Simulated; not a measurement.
# Cd4Sb4Au3Pd, PBE: a self-consistent calculation at fixed positions

Program: an electronic-structure code (development build), plane waves with its own PAW datasets. The cell is a crystal's, with a point defect. It was generated, and needn't be a real material.

## Input

Lengths are in Å, energies in eV and positions fractional. Keys for the starting density, mixing and convergence are left out.

```yaml
crystal:
  lattice:
    - [-6.306659, -0.044731, 0.049413]
    - [-0.049413, 0.028369, 6.300948]
    - [3.173355, 6.35286, 3.154136]
  atoms:
    - { symbol: Cd, position: [0.776508, 0.225743, 0.510996] }
    - { symbol: Cd, position: [0.242968, 0.753017, 0.481202] }
    - { symbol: Cd, position: [0.020169, 0.513653, 0.977911] }
    - { symbol: Cd, position: [0.516341, 0.96811, 0.012131] }
    - { symbol: Sb, position: [0.001798, 0.034249, 0.985354] }
    - { symbol: Sb, position: [0.517573, 0.483296, 0.014388] }
    - { symbol: Sb, position: [0.740454, 0.766068, 0.50185] }
    - { symbol: Sb, position: [0.267905, 0.228604, 0.49773] }
    - { symbol: Au, position: [0.878176, 0.144466, 0.215907] }
    - { symbol: Au, position: [0.391874, 0.649782, 0.242051] }
    - { symbol: Pd, position: [0.663689, 0.854272, 0.781283] }
    - { symbol: Au, position: [0.131531, 0.3552, 0.777677] }
kpoints:
  mp_grid: { grid: [3, 3, 3], shift: [0.5, 0.0, 0.5] }
magnetization:
  spin_polarized: false
scf:
  occupations: { method: gaussian, width: 0.1589 }
  lower_state_search: "off"
hamiltonian:
  pseudopotentials: { kind: paw }
  xc: pbe
basis:
  ecutwfc: 420
```

## Result

- Free energy: -105375.2738 eV per cell, -8781.2728 eV per atom (its zero depends on the PAW datasets)
- Energy extrapolated to zero smearing: -105375.2547 eV per cell
- Valence electrons: 215
- k-points at the start of the run: 14
- Spin: not polarised

Electrons near each atom are the smooth valence density's integral over a sphere (radii in Å: Cd 1.40, Sb 1.40, Au 1.40, Pd 1.40). The spheres may overlap, only waves up to 11 Å⁻¹ are summed, and the values aren't ionic charges.

| Atom | Electrons |
|---|---|
| Cd 1 | 18.83 |
| Cd 2 | 18.81 |
| Cd 3 | 19.05 |
| Cd 4 | 18.99 |
| Sb 5 | 13.43 |
| Sb 6 | 13.27 |
| Sb 7 | 13.21 |
| Sb 8 | 13.12 |
| Au 9 | 18.22 |
| Au 10 | 18.15 |
| Pd 11 | 17.57 |
| Au 12 | 18.23 |

Long-wave Fourier components of the smooth valence density, as its integral over the cell times exp(-iG·r), in electrons:

| h k l | d, Å | Re | Im |
|---|---|---|---|
| 0 0 1 | 6.316 | 10.3 | -0.58 |
| 1 0 -1 | 5.674 | 4.20 | -6.88 |
| 0 1 1 | 5.659 | -0.33 | -3.05 |
| 0 1 0 | 5.617 | 5.43 | 1.21 |
| 1 0 0 | 5.610 | 3.56 | 3.19 |
| 1 1 0 | 4.492 | 0.01 | -6.02 |
| 1 -1 -1 | 4.422 | 0.00 | 1.72 |
| 1 1 -1 | 3.667 | -14.3 | 52.7 |
| 1 1 1 | 3.655 | -26.4 | -55.7 |
| 1 -1 -2 | 3.651 | -20.8 | -41.8 |
| 1 -1 0 | 3.595 | -13.7 | 60.2 |
| 1 0 -2 | 3.525 | -8.65 | -7.67 |
| 0 1 2 | 3.515 | -2.88 | -5.21 |
| 0 1 -1 | 3.486 | -6.95 | 1.04 |

This state isn't known to be the ground state.
